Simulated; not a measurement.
# Si3Sb, PBE: a self-consistent calculation at fixed positions

Program: an electronic-structure code (development build), plane waves with its own PAW datasets. The cell is a known structure type with other elements put in, then strained and with its atoms displaced. It was generated, and needn't be a real material.

## Input

Lengths are in Å, energies in eV and positions fractional. Keys for the starting density, mixing and convergence are left out.

```yaml
crystal:
  lattice:
    - [0.009326, 3.447206, 3.398954]
    - [3.401872, 0.030134, 3.378146]
    - [3.411016, 3.435542, 0.020991]
  atoms:
    - { symbol: Si, position: [0.540893, 0.504925, 0.452343] }
    - { symbol: Si, position: [0.241012, 0.23658, 0.264912] }
    - { symbol: Si, position: [0.801342, 0.714184, 0.766155] }
    - { symbol: Sb, position: [0.987739, 0.981058, 0.043088] }
kpoints:
  mp_grid: { grid: [5, 5, 5], shift: [0.0, 0.0, 0.5] }
magnetization:
  spin_polarized: false
scf:
  occupations: { method: fermi_dirac }
  lower_state_search: "off"
hamiltonian:
  pseudopotentials: { kind: paw }
  xc: pbe
basis:
  ecutwfc: 420
```

## Result

- Free energy: -8389.1661 eV per cell, -2097.2915 eV per atom (its zero depends on the PAW datasets)
- Energy extrapolated to zero smearing: -8389.1194 eV per cell
- Valence electrons: 27
- k-points at the start of the run: 63
- Spin: not polarised

Electrons near each atom are the smooth valence density's integral over a sphere (radii in Å: Si 1.40, Sb 1.40). The spheres may overlap, only waves up to 11 Å⁻¹ are summed, and the values aren't ionic charges.

| Atom | Electrons |
|---|---|
| Si 1 | 2.98 |
| Si 2 | 3.00 |
| Si 3 | 3.02 |
| Sb 4 | 13.06 |

Long-wave Fourier components of the smooth valence density, as its integral over the cell times exp(-iG·r), in electrons:

| h k l | d, Å | Re | Im |
|---|---|---|---|
| 1 1 1 | 3.951 | 8.35 | -0.79 |
| 1 0 0 | 3.937 | 9.55 | 1.20 |
| 0 0 1 | 3.919 | 8.52 | -3.39 |
| 0 1 0 | 3.905 | 8.47 | 1.28 |
| 1 0 1 | 3.426 | 8.29 | -1.17 |
| 0 1 1 | 3.402 | 8.16 | -1.25 |
| 1 1 0 | 3.378 | 8.06 | 1.42 |
| 1 1 2 | 2.421 | 7.94 | -2.46 |
| 2 1 1 | 2.420 | 8.32 | -0.24 |
| 1 -1 0 | 2.407 | 8.24 | -0.60 |
| 1 2 1 | 2.397 | 8.26 | 0.37 |
| 1 0 -1 | 2.397 | 7.75 | 2.23 |
| 0 1 -1 | 2.391 | 7.62 | 2.77 |
| 2 1 2 | 2.072 | 5.87 | -1.65 |

This state isn't known to be the ground state.
